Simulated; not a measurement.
# ThAs, a composed functional: a self-consistent calculation at fixed positions

Program: an electronic-structure code (development build), plane waves with its own PAW datasets. The cell is strained, with displaced atoms. It was generated, and needn't be a real material.

## Input

Lengths are in Å, energies in eV and positions fractional. Keys for the starting density, mixing and convergence are left out.

```yaml
crystal:
  lattice:
    - [0.024528, 2.932552, 2.838797]
    - [2.998405, -0.002596, 2.865921]
    - [2.997169, 2.95844, -0.00136]
  atoms:
    - { symbol: Th, position: [0.974826, 0.9451, 0.00975] }
    - { symbol: As, position: [0.467394, 0.552739, 0.53394] }
kpoints:
  mp_grid: { grid: [5, 5, 5], shift: [0.0, 0.0, 0.5] }
magnetization:
  spin_polarized: false
scf:
  occupations: { method: fermi_dirac }
  lower_state_search: "off"
hamiltonian:
  pseudopotentials: { kind: paw }
  xc: { exchange: slater, correlation: pbe }
basis:
  ecutwfc: 420
```

## Result

- Free energy: -17504.9669 eV per cell, -8752.4835 eV per atom (its zero depends on the PAW datasets)
- Energy extrapolated to zero smearing: -17504.9385 eV per cell
- Valence electrons: 27
- k-points at the start of the run: 63
- Spin: not polarised

Electrons near each atom are the smooth valence density's integral over a sphere (radii in Å: Th 1.40, As 1.40). The spheres may overlap, only waves up to 11 Å⁻¹ are summed, and the values aren't ionic charges.

| Atom | Electrons |
|---|---|
| Th 1 | 8.69 |
| As 2 | 14.52 |

Long-wave Fourier components of the smooth valence density, as its integral over the cell times exp(-iG·r), in electrons:

| h k l | d, Å | Re | Im |
|---|---|---|---|
| 0 1 0 | 3.392 | -5.81 | 5.22 |
| 0 0 1 | 3.389 | -5.89 | 2.02 |
| 1 1 1 | 3.387 | -5.96 | 5.73 |
| 1 0 0 | 3.350 | -5.98 | -1.46 |
| 0 1 1 | 2.985 | 12.2 | -4.17 |
| 1 0 1 | 2.947 | 13.6 | 0.27 |
| 1 1 0 | 2.853 | 12.6 | 0.37 |
| 1 1 2 | 2.106 | 7.63 | -3.47 |
| 1 -1 0 | 2.089 | 7.66 | 3.58 |
| 1 2 1 | 2.072 | 6.64 | -3.75 |
| 0 1 -1 | 2.060 | 8.40 | -0.41 |
| 1 0 -1 | 2.053 | 7.77 | 3.19 |
| 2 1 1 | 2.040 | 8.16 | -0.35 |
| 1 2 2 | 1.797 | -3.58 | 5.26 |

This state isn't known to be the ground state.
